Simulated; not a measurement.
# Sb2Au2Eu2, PBE: a self-consistent calculation at fixed positions

Program: an electronic-structure code (development build), plane waves with its own PAW datasets. The cell is disordered. It was generated, and needn't be a real material.

## Input

Lengths are in Å, energies in eV and positions fractional. Keys for the starting density, mixing and convergence are left out.

```yaml
crystal:
  lattice:
    - [7.235928, 0.26075, 1.636591]
    - [1.21701, 4.508715, -0.441447]
    - [0.026776, 0.506909, 5.447201]
  atoms:
    - { symbol: Sb, position: [0.089387, 0.569059, 0.083647] }
    - { symbol: Sb, position: [0.087018, 0.074108, 0.472659] }
    - { symbol: Au, position: [0.758964, 0.874127, 0.458541] }
    - { symbol: Au, position: [0.803791, 0.382899, 0.901581] }
    - { symbol: Eu, position: [0.410682, 0.936267, 0.945972] }
    - { symbol: Eu, position: [0.403378, 0.440222, 0.448065] }
kpoints:
  mp_grid: { grid: [3, 4, 4], shift: [0.0, 0.0, 0.5] }
magnetization:
  spin_polarized: false
scf:
  occupations: { method: fermi_dirac }
  lower_state_search: "off"
hamiltonian:
  pseudopotentials: { kind: paw }
  xc: pbe
basis:
  ecutwfc: 420
```

## Result

- Free energy: -56788.8948 eV per cell, -9464.8158 eV per atom (its zero depends on the PAW datasets)
- Energy extrapolated to zero smearing: -56788.0262 eV per cell
- Valence electrons: 102
- k-points at the start of the run: 24
- Spin: not polarised

Electrons near each atom are the smooth valence density's integral over a sphere (radii in Å: Sb 1.40, Au 1.40, Eu 1.40). The spheres may overlap, only waves up to 11 Å⁻¹ are summed, and the values aren't ionic charges.

| Atom | Electrons |
|---|---|
| Sb 1 | 13.07 |
| Sb 2 | 13.07 |
| Au 3 | 17.74 |
| Au 4 | 17.69 |
| Eu 5 | 14.73 |
| Eu 6 | 14.72 |

Long-wave Fourier components of the smooth valence density, as its integral over the cell times exp(-iG·r), in electrons:

| h k l | d, Å | Re | Im |
|---|---|---|---|
| 1 0 0 | 6.952 | 4.56 | 3.16 |
| 0 0 1 | 5.315 | -3.96 | -2.91 |
| 1 0 1 | 4.808 | -7.02 | -6.15 |
| 0 1 0 | 4.511 | -0.84 | 0.58 |
| 1 1 0 | 4.370 | -4.61 | -2.67 |
| 1 0 -1 | 3.809 | 9.60 | 1.95 |
| 0 1 -1 | 3.561 | -21.1 | -2.07 |
| 1 1 1 | 3.522 | 9.60 | -17.8 |
| 2 0 0 | 3.476 | -6.38 | 11.8 |
| 1 -1 0 | 3.385 | -1.80 | 3.57 |
| 0 1 1 | 3.329 | -8.20 | 0.90 |
| 2 0 1 | 3.288 | -5.77 | 0.77 |
| 1 1 -1 | 3.246 | -25.3 | -22.5 |
| 2 1 0 | 3.211 | 3.42 | -7.07 |

This state isn't known to be the ground state.
